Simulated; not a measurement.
# Ho2P2O8, PBE: a self-consistent calculation at fixed positions

Program: an electronic-structure code (development build), plane waves with its own PAW datasets. The cell is strained, with displaced atoms. It was generated, and needn't be a real material.

## Input

Lengths are in Å, energies in eV and positions fractional. Keys for the starting density, mixing and convergence are left out.

```yaml
crystal:
  lattice:
    - [-3.367146, 3.365887, 2.946566]
    - [3.36619, -3.365744, 2.945309]
    - [3.367512, 3.366109, -2.946403]
  atoms:
    - { symbol: Ho, position: [0.865428, 0.120842, 0.761103] }
    - { symbol: Ho, position: [0.113664, 0.857569, 0.232799] }
    - { symbol: P, position: [0.602214, 0.356587, 0.219964] }
    - { symbol: P, position: [0.371452, 0.613673, 0.761982] }
    - { symbol: O, position: [0.297835, 0.216302, 0.069179] }
    - { symbol: O, position: [0.229002, 0.652185, 0.934858] }
    - { symbol: O, position: [0.630368, 0.192338, 0.39623] }
    - { symbol: O, position: [0.193342, 0.275201, 0.56335] }
    - { symbol: O, position: [0.70633, 0.811081, 0.954128] }
    - { symbol: O, position: [0.800601, 0.710671, 0.427412] }
    - { symbol: O, position: [0.344888, 0.779428, 0.566247] }
    - { symbol: O, position: [0.78878, 0.391715, 0.088095] }
kpoints:
  mp_grid: { grid: [4, 4, 4], shift: [0.0, 0.0, 0.0] }
magnetization:
  spin_polarized: false
scf:
  occupations: { method: fermi_dirac }
  lower_state_search: "off"
hamiltonian:
  pseudopotentials: { kind: paw }
  xc: pbe
basis:
  ecutwfc: 420
```

## Result

- Free energy: -28694.9072 eV per cell, -2391.2423 eV per atom (its zero depends on the PAW datasets)
- Energy extrapolated to zero smearing: -28694.1752 eV per cell
- Valence electrons: 100
- k-points at the start of the run: 36
- Spin: not polarised

Electrons near each atom are the smooth valence density's integral over a sphere (radii in Å: Ho 1.40, P 1.39, O 0.95). The spheres may overlap, only waves up to 11 Å⁻¹ are summed, and the values aren't ionic charges.

| Atom | Electrons |
|---|---|
| Ho 1 | 19.03 |
| Ho 2 | 19.22 |
| P 3 | 11.27 |
| P 4 | 10.13 |
| O 5 | 6.15 |
| O 6 | 6.07 |
| O 7 | 5.92 |
| O 8 | 5.92 |
| O 9 | 5.99 |
| O 10 | 5.88 |
| O 11 | 5.85 |
| O 12 | 6.13 |

Long-wave Fourier components of the smooth valence density, as its integral over the cell times exp(-iG·r), in electrons:

| h k l | d, Å | Re | Im |
|---|---|---|---|
| 0 0 1 | 4.761 | 4.25 | -2.77 |
| 1 -1 0 | 4.761 | -1.85 | -0.24 |
| 1 0 -1 | 4.435 | 12.8 | 1.02 |
| 1 0 0 | 4.434 | 15.1 | 0.71 |
| 0 1 -1 | 4.434 | -14.7 | -0.99 |
| 0 1 0 | 4.433 | 15.1 | 2.09 |
| 1 -1 -1 | 3.367 | 41.1 | -1.16 |
| 1 -1 1 | 3.366 | -40.6 | -0.19 |
| 1 1 -1 | 2.946 | 0.28 | -0.75 |
| 1 0 -2 | 2.682 | -4.47 | -1.31 |
| 2 -1 -1 | 2.682 | 3.73 | 1.24 |
| 0 1 -2 | 2.681 | -9.84 | 0.62 |
| 0 1 1 | 2.681 | 8.57 | 2.29 |
| 2 -1 0 | 2.681 | -6.24 | -0.90 |

This state isn't known to be the ground state.
